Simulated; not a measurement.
# La4Si4Ta4, r2SCAN: a self-consistent calculation at fixed positions

Program: an electronic-structure code (development build), plane waves with its own PAW datasets. The cell is a known structure type with other elements put in, then strained and with its atoms displaced. It was generated, and needn't be a real material.

## Input

Lengths are in Å, energies in eV and positions fractional. Keys for the starting density, mixing and convergence are left out.

```yaml
crystal:
  lattice:
    - [7.794063, 0.098159, -0.14684]
    - [0.058135, 4.650167, -0.079069]
    - [-0.163334, -0.148503, 8.743355]
  atoms:
    - { symbol: La, position: [0.996709, 0.271247, 0.67665] }
    - { symbol: La, position: [0.490339, 0.774974, 0.157264] }
    - { symbol: La, position: [0.515255, 0.260643, 0.814107] }
    - { symbol: La, position: [0.967866, 0.737591, 0.329358] }
    - { symbol: Si, position: [0.291137, 0.26684, 0.362409] }
    - { symbol: Si, position: [0.244869, 0.734859, 0.878354] }
    - { symbol: Si, position: [0.76711, 0.28973, 0.125509] }
    - { symbol: Si, position: [0.718138, 0.735877, 0.612896] }
    - { symbol: Ta, position: [0.148308, 0.2222, 0.049674] }
    - { symbol: Ta, position: [0.357608, 0.640712, 0.57156] }
    - { symbol: Ta, position: [0.692254, 0.295005, 0.424425] }
    - { symbol: Ta, position: [0.840212, 0.780478, 0.925866] }
kpoints:
  mp_grid: { grid: [3, 4, 2], shift: [0.5, 0.5, 0.0] }
magnetization:
  spin_polarized: false
scf:
  occupations: { method: fermi_dirac, width: 0.0899 }
  lower_state_search: "off"
hamiltonian:
  pseudopotentials: { kind: paw }
  xc: r2scan
basis:
  ecutwfc: 500
```

## Result

- Free energy: -67390.6695 eV per cell, -5615.8891 eV per atom (its zero depends on the PAW datasets)
- Energy extrapolated to zero smearing: -67390.4822 eV per cell
- Valence electrons: 112
- k-points at the start of the run: 12
- Spin: not polarised

Electrons near each atom are the smooth valence density's integral over a sphere (radii in Å: La 1.40, Si 1.40, Ta 1.40). The spheres may overlap, only waves up to 11 Å⁻¹ are summed, and the values aren't ionic charges.

| Atom | Electrons |
|---|---|
| La 1 | 8.23 |
| La 2 | 8.19 |
| La 3 | 8.25 |
| La 4 | 8.21 |
| Si 5 | 3.19 |
| Si 6 | 3.22 |
| Si 7 | 3.25 |
| Si 8 | 3.33 |
| Ta 9 | 10.80 |
| Ta 10 | 10.96 |
| Ta 11 | 11.00 |
| Ta 12 | 10.82 |

Long-wave Fourier components of the smooth valence density, as its integral over the cell times exp(-iG·r), in electrons:

| h k l | d, Å | Re | Im |
|---|---|---|---|
| 0 0 1 | 8.735 | 0.91 | 1.98 |
| 1 0 0 | 7.788 | 0.58 | 4.70 |
| 1 0 -1 | 5.923 | 4.89 | -1.82 |
| 1 0 1 | 5.710 | 8.37 | -3.61 |
| 0 1 0 | 4.647 | -7.58 | -1.84 |
| 0 0 2 | 4.367 | 9.49 | 1.33 |
| 0 1 -1 | 4.160 | 8.79 | 3.78 |
| 0 1 1 | 4.047 | 13.1 | -0.75 |
| 1 1 0 | 4.034 | 3.30 | -0.15 |
| 1 -1 0 | 3.949 | 5.41 | 3.49 |
| 2 0 0 | 3.894 | 1.08 | 4.92 |
| 1 0 -2 | 3.871 | 16.6 | -4.63 |
| 1 0 2 | 3.751 | -13.5 | 2.19 |
| 1 1 -1 | 3.731 | -15.2 | -3.67 |

This state isn't known to be the ground state.
